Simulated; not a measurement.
# FeMoF3, a composed functional: a self-consistent calculation at fixed positions

Program: an electronic-structure code (development build), plane waves with its own PAW datasets. The cell is a known structure type with other elements put in, at an estimated volume. It was generated, and needn't be a real material.

## Input

Lengths are in Å, energies in eV and positions fractional. Keys for the starting density, mixing and convergence are left out.

```yaml
crystal:
  lattice:
    - [3.735344, 0.0, 0.0]
    - [0.0, 3.735344, 0.0]
    - [0.0, 0.0, 3.735344]
  atoms:
    - { symbol: Fe, position: [0.0, 0.0, 0.0] }
    - { symbol: Mo, position: [0.5, 0.5, 0.5] }
    - { symbol: F, position: [0.5, 0.0, 0.0] }
    - { symbol: F, position: [0.0, 0.5, 0.0] }
    - { symbol: F, position: [0.0, 0.0, 0.5] }
kpoints:
  mp_grid: { grid: [3, 3, 3], shift: [0, 0, 0] }
magnetization:
  spin_polarized: false
scf:
  occupations: { method: fermi_dirac }
hamiltonian:
  pseudopotentials: { kind: paw }
  xc:
    exchange: pbe
    correlation: pbe
    exx: { coeff: 0.286, omega: 0.261 }
basis:
  ecutwfc: 420
```

## Result

The hybrid ran on the mesh above. Its free energy and density were then corrected to a 5×5×5 mesh, by adding the change that a PBE run showed between the two meshes.

- Free energy: -11853.3286 eV per cell, -2370.6657 eV per atom (its zero depends on the PAW datasets)
- Valence electrons: 51
- k-points at the start of the run: 4
- Spin: not polarised

Electrons near each atom are the smooth valence density's integral over a sphere (radii in Å: Fe 1.40, Mo 1.40, F 0.96). The spheres may overlap, only waves up to 11 Å⁻¹ are summed, and the values aren't ionic charges.

| Atom | Electrons |
|---|---|
| Fe 1 | 17.20 |
| Mo 2 | 12.30 |
| F 3 | 6.86 |
| F 4 | 6.86 |
| F 5 | 6.86 |

Long-wave Fourier components of the smooth valence density, as its integral over the cell times exp(-iG·r), in electrons:

| h k l | d, Å | Re | Im |
|---|---|---|---|
| 0 0 1 | 3.735 | 9.16 | 0.00 |
| 0 1 0 | 3.735 | 9.16 | 0.00 |
| 1 0 0 | 3.735 | 9.16 | 0.00 |
| 0 1 1 | 2.641 | 12.3 | 0.00 |
| 0 1 -1 | 2.641 | 12.3 | 0.00 |
| 1 0 1 | 2.641 | 12.3 | 0.00 |
| 1 0 -1 | 2.641 | 12.3 | 0.00 |
| 1 1 0 | 2.641 | 12.3 | 0.00 |
| 1 -1 0 | 2.641 | 12.3 | 0.00 |
| 1 1 1 | 2.157 | -8.79 | 0.00 |
| 1 1 -1 | 2.157 | -8.79 | 0.00 |
| 1 -1 1 | 2.157 | -8.79 | 0.00 |
| 1 -1 -1 | 2.157 | -8.79 | 0.00 |
| 0 0 2 | 1.868 | 23.3 | 0.00 |

A later search on this cell and these settings reached a state 32 meV per atom lower, so the state above isn't the ground state.
